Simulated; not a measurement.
# PbMnO3, r2SCANh: a self-consistent calculation at fixed positions

Program: an electronic-structure code (development build), plane waves with its own PAW datasets. The cell is a known structure type with other elements put in, at an estimated volume. It was generated, and needn't be a real material.

## Input

Lengths are in Å, energies in eV and positions fractional. Keys for the starting density, mixing and convergence are left out.

```yaml
crystal:
  lattice:
    - [3.828203, 0.0, 0.0]
    - [0.0, 3.828203, 0.0]
    - [0.0, 0.0, 4.680349]
  atoms:
    - { symbol: Pb, position: [0.0, 0.0, 0.0] }
    - { symbol: Mn, position: [0.5, 0.5, 0.5677], spin: 4.5 }
    - { symbol: O, position: [0.5, 0.5, 0.2087] }
    - { symbol: O, position: [0.5, 0.0, 0.6919] }
    - { symbol: O, position: [0.0, 0.5, 0.6919] }
kpoints:
  mp_grid: { grid: [5, 5, 4], shift: [0, 0, 0] }
magnetization:
  spin_polarized: true
scf:
  occupations: { method: fermi_dirac }
hamiltonian:
  pseudopotentials: { kind: paw }
  xc: r2scanh
basis:
  ecutwfc: 500
```

## Result

- Free energy: -17527.9700 eV per cell, -3505.5940 eV per atom (its zero depends on the PAW datasets)
- Energy extrapolated to zero smearing: -17527.9691 eV per cell
- Valence electrons: 47
- k-points at the start of the run: 18
- Spin: collinear
- Total spin moment of the cell: about 3.0 μB

Electrons near each atom are the smooth valence density's integral over a sphere (radii in Å: Pb 1.40, Mn 1.40, O 0.95). The spheres may overlap, only waves up to 11 Å⁻¹ are summed, and the values aren't ionic charges. The spin moments are the program's own, from other spheres that don't overlap.

| Atom | Electrons | Spin moment, μB |
|---|---|---|
| Pb 1 | 11.87 | 0.01 |
| Mn 2 | 15.32 | 2.41 |
| O 3 | 5.69 | 0.11 |
| O 4 | 5.69 | -0.06 |
| O 5 | 5.69 | -0.06 |

Long-wave Fourier components of the smooth valence density, as the integral over the cell of the density times exp(-iG·r), in electrons:

| h k l | d, Å | Re | Im |
|---|---|---|---|
| 0 0 1 | 4.680 | -3.42 | 9.85 |
| 0 1 0 | 3.828 | -7.32 | 0.00 |
| 1 0 0 | 3.828 | -7.32 | 0.00 |
| 0 1 1 | 2.963 | 15.4 | 0.15 |
| 0 1 -1 | 2.963 | 15.4 | -0.15 |
| 1 0 1 | 2.963 | 15.4 | 0.15 |
| 1 0 -1 | 2.963 | 15.4 | -0.15 |
| 1 1 0 | 2.707 | 12.0 | 0.00 |
| 1 -1 0 | 2.707 | 12.0 | 0.00 |
| 1 1 1 | 2.343 | 1.28 | -6.94 |
| 1 1 -1 | 2.343 | 1.28 | 6.94 |
| 1 -1 1 | 2.343 | 1.28 | -6.94 |
| 1 -1 -1 | 2.343 | 1.28 | 6.94 |
| 0 0 2 | 2.340 | 2.48 | -13.3 |

This state isn't known to be the ground state.
